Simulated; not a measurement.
# Sb2, r2SCAN: a self-consistent calculation at fixed positions

Program: an electronic-structure code (development build), plane waves with its own PAW datasets. The cell is a known structure type with other elements put in, at an estimated volume. It was generated, and needn't be a real material.

## Input

Lengths are in Å, energies in eV and positions fractional. Keys for the starting density, mixing and convergence are left out.

```yaml
crystal:
  lattice:
    - [1.817825, 3.148564, 0.0]
    - [-1.817825, 3.148564, 0.0]
    - [0.0, 0.0, 5.912941]
  atoms:
    - { symbol: Sb, position: [0.33333, 0.33334, 0.25] }
    - { symbol: Sb, position: [0.66666, 0.66667, 0.75] }
kpoints:
  mp_grid: { grid: [6, 6, 3], shift: [0.0, 0.0, 0.5] }
magnetization:
  spin_polarized: false
scf:
  occupations: { method: gaussian, width: 0.0727 }
  lower_state_search: "off"
hamiltonian:
  pseudopotentials: { kind: paw }
  xc: r2scan
basis:
  ecutwfc: 500
```

## Result

- Free energy: -12997.0901 eV per cell, -6498.5450 eV per atom (its zero depends on the PAW datasets)
- Energy extrapolated to zero smearing: -12997.0857 eV per cell
- Valence electrons: 30
- k-points at the start of the run: 14
- Spin: not polarised

Electrons near each atom are the smooth valence density's integral over a sphere (radii in Å: Sb 1.40). The spheres may overlap, only waves up to 11 Å⁻¹ are summed, and the values aren't ionic charges.

| Atom | Electrons |
|---|---|
| Sb 1 | 12.79 |
| Sb 2 | 12.79 |

Long-wave Fourier components of the smooth valence density, as its integral over the cell times exp(-iG·r), in electrons:

| h k l | d, Å | Re | Im |
|---|---|---|---|
| 1 0 0 | 3.149 | -9.12 | 0.00 |
| 0 1 0 | 3.149 | -9.12 | 0.00 |
| 1 1 0 | 3.149 | -9.12 | 0.00 |
| 0 0 2 | 2.957 | -17.3 | 0.00 |
| 1 0 1 | 2.779 | -14.2 | 0.00 |
| 1 0 -1 | 2.779 | 14.2 | 0.00 |
| 0 1 1 | 2.779 | -14.2 | 0.00 |
| 0 1 -1 | 2.779 | 14.2 | 0.00 |
| 1 1 1 | 2.779 | 14.2 | 0.00 |
| 1 1 -1 | 2.779 | -14.2 | 0.00 |
| 0 1 2 | 2.155 | 6.39 | 0.00 |
| 0 1 -2 | 2.155 | 6.39 | 0.00 |
| 1 0 2 | 2.155 | 6.39 | 0.00 |
| 1 0 -2 | 2.155 | 6.39 | 0.00 |

This state isn't known to be the ground state.
